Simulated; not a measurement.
# Sc2Al2O2C2, a composed functional: a self-consistent calculation at fixed positions

Program: an electronic-structure code (development build), plane waves with its own PAW datasets. The cell is strained, with displaced atoms. It was generated, and needn't be a real material.

## Input

Lengths are in Å, energies in eV and positions fractional. Keys for the starting density, mixing and convergence are left out.

```yaml
crystal:
  lattice:
    - [1.638232, 2.784364, 0.081403]
    - [-1.636484, 2.783355, 0.016128]
    - [0.200427, -1.682505, 10.153453]
  atoms:
    - { symbol: Sc, position: [0.98113, 0.03689, 0.002917] }
    - { symbol: Sc, position: [0.505192, 0.49594, 0.502372] }
    - { symbol: Al, position: [0.753415, 0.740217, 0.216503] }
    - { symbol: Al, position: [0.263805, 0.278089, 0.784252] }
    - { symbol: O, position: [0.186592, 0.198071, 0.603785] }
    - { symbol: O, position: [0.790183, 0.799333, 0.400464] }
    - { symbol: C, position: [0.618562, 0.624542, 0.855993] }
    - { symbol: C, position: [0.363007, 0.396234, 0.143445] }
kpoints:
  mp_grid: { grid: [5, 5, 1], shift: [0, 0, 0] }
magnetization:
  spin_polarized: false
scf:
  occupations: { method: fermi_dirac }
hamiltonian:
  pseudopotentials: { kind: paw }
  xc:
    exchange: hjs_pbesol
    correlation: pbesol
    exx: { coeff: 0.225, omega: 0.165 }
basis:
  ecutwfc: 420
```

## Result

The hybrid ran on the mesh above. Its free energy and density were then corrected to a 6×6×2 mesh, by adding the change that a PBEsol run showed between the two meshes.

- Free energy: -6922.8010 eV per cell, -865.3501 eV per atom (its zero depends on the PAW datasets)
- Valence electrons: 48
- k-points at the start of the run: 13
- Spin: not polarised

Electrons near each atom are the smooth valence density's integral over a sphere (radii in Å: Sc 1.40, Al 1.40, O 0.95, C 1.06). The spheres may overlap, only waves up to 11 Å⁻¹ are summed, and the values aren't ionic charges.

| Atom | Electrons |
|---|---|
| Sc 1 | 9.84 |
| Sc 2 | 9.89 |
| Al 3 | 3.11 |
| Al 4 | 3.16 |
| O 5 | 5.82 |
| O 6 | 5.81 |
| C 7 | 3.96 |
| C 8 | 3.99 |

Long-wave Fourier components of the smooth valence density, as its integral over the cell times exp(-iG·r), in electrons:

| h k l | d, Å | Re | Im |
|---|---|---|---|
| 0 0 1 | 10.175 | -3.40 | 0.11 |
| 0 0 2 | 5.088 | 15.8 | -0.64 |
| 0 0 3 | 3.392 | -2.94 | -0.23 |
| 1 0 0 | 2.822 | -0.53 | 0.90 |
| 0 1 0 | 2.805 | -1.05 | -1.27 |
| 0 1 -1 | 2.783 | 4.08 | -1.16 |
| 1 1 -1 | 2.763 | -1.07 | -0.34 |
| 1 1 0 | 2.754 | 4.35 | -1.20 |
| 1 0 -1 | 2.748 | 4.57 | 0.16 |
| 1 0 1 | 2.691 | 10.0 | 0.16 |
| 0 1 1 | 2.632 | 9.79 | -1.10 |
| 1 1 -2 | 2.586 | 10.0 | -0.01 |
| 0 1 -2 | 2.578 | 11.4 | -1.31 |
| 1 1 1 | 2.566 | 11.3 | -0.02 |

This state isn't known to be the ground state.
